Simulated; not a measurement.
# Pt3Y, PBE: a self-consistent calculation at fixed positions

Program: an electronic-structure code (development build), plane waves with its own PAW datasets. The cell matches entry 1537937 of the Crystallography Open Database, at 1.012 times its volume per atom.

## Input

Lengths are in Å, energies in eV and positions fractional. Keys for the starting density, mixing and convergence are left out.

```yaml
crystal:
  lattice:
    - [4.084942, 0.0, 0.0]
    - [0.0, 4.084942, 0.0]
    - [0.0, 0.0, 4.084942]
  atoms:
    - { symbol: Pt, position: [0.0, 0.5, 0.5] }
    - { symbol: Pt, position: [0.5, 0.0, 0.5] }
    - { symbol: Pt, position: [0.5, 0.5, 0.0] }
    - { symbol: "Y", position: [0.0, 0.0, 0.0] }
kpoints:
  mp_grid: { grid: [5, 5, 5], shift: [0.5, 0.5, 0.5] }
magnetization:
  spin_polarized: false
scf:
  occupations: { method: fermi_dirac }
  lower_state_search: "off"
hamiltonian:
  pseudopotentials: { kind: paw }
  xc: pbe
basis:
  ecutwfc: 420
```

## Result

- Free energy: -41421.6702 eV per cell, -10355.4176 eV per atom (its zero depends on the PAW datasets)
- Energy extrapolated to zero smearing: -41421.6253 eV per cell
- Valence electrons: 65
- k-points at the start of the run: 10
- Spin: not polarised

Electrons near each atom are the smooth valence density's integral over a sphere (radii in Å: Pt 1.40, Y 1.40). The spheres may overlap, only waves up to 11 Å⁻¹ are summed, and the values aren't ionic charges.

| Atom | Electrons |
|---|---|
| Pt 1 | 17.03 |
| Pt 2 | 17.03 |
| Pt 3 | 17.03 |
| Y 4 | 9.18 |

Long-wave Fourier components of the smooth valence density, as its integral over the cell times exp(-iG·r), in electrons:

| h k l | d, Å | Re | Im |
|---|---|---|---|
| 0 0 1 | 4.085 | -6.46 | 0.00 |
| 0 1 0 | 4.085 | -6.46 | 0.00 |
| 1 0 0 | 4.085 | -6.46 | 0.00 |
| 0 1 1 | 2.889 | -5.43 | 0.00 |
| 0 1 -1 | 2.889 | -5.43 | 0.00 |
| 1 0 1 | 2.889 | -5.43 | 0.00 |
| 1 0 -1 | 2.889 | -5.43 | 0.00 |
| 1 1 0 | 2.889 | -5.43 | 0.00 |
| 1 -1 0 | 2.889 | -5.43 | 0.00 |
| 1 1 1 | 2.358 | 28.4 | 0.00 |
| 1 1 -1 | 2.358 | 28.4 | 0.00 |
| 1 -1 1 | 2.358 | 28.4 | 0.00 |
| 1 -1 -1 | 2.358 | 28.4 | 0.00 |
| 0 0 2 | 2.042 | 22.7 | 0.00 |

This state isn't known to be the ground state.
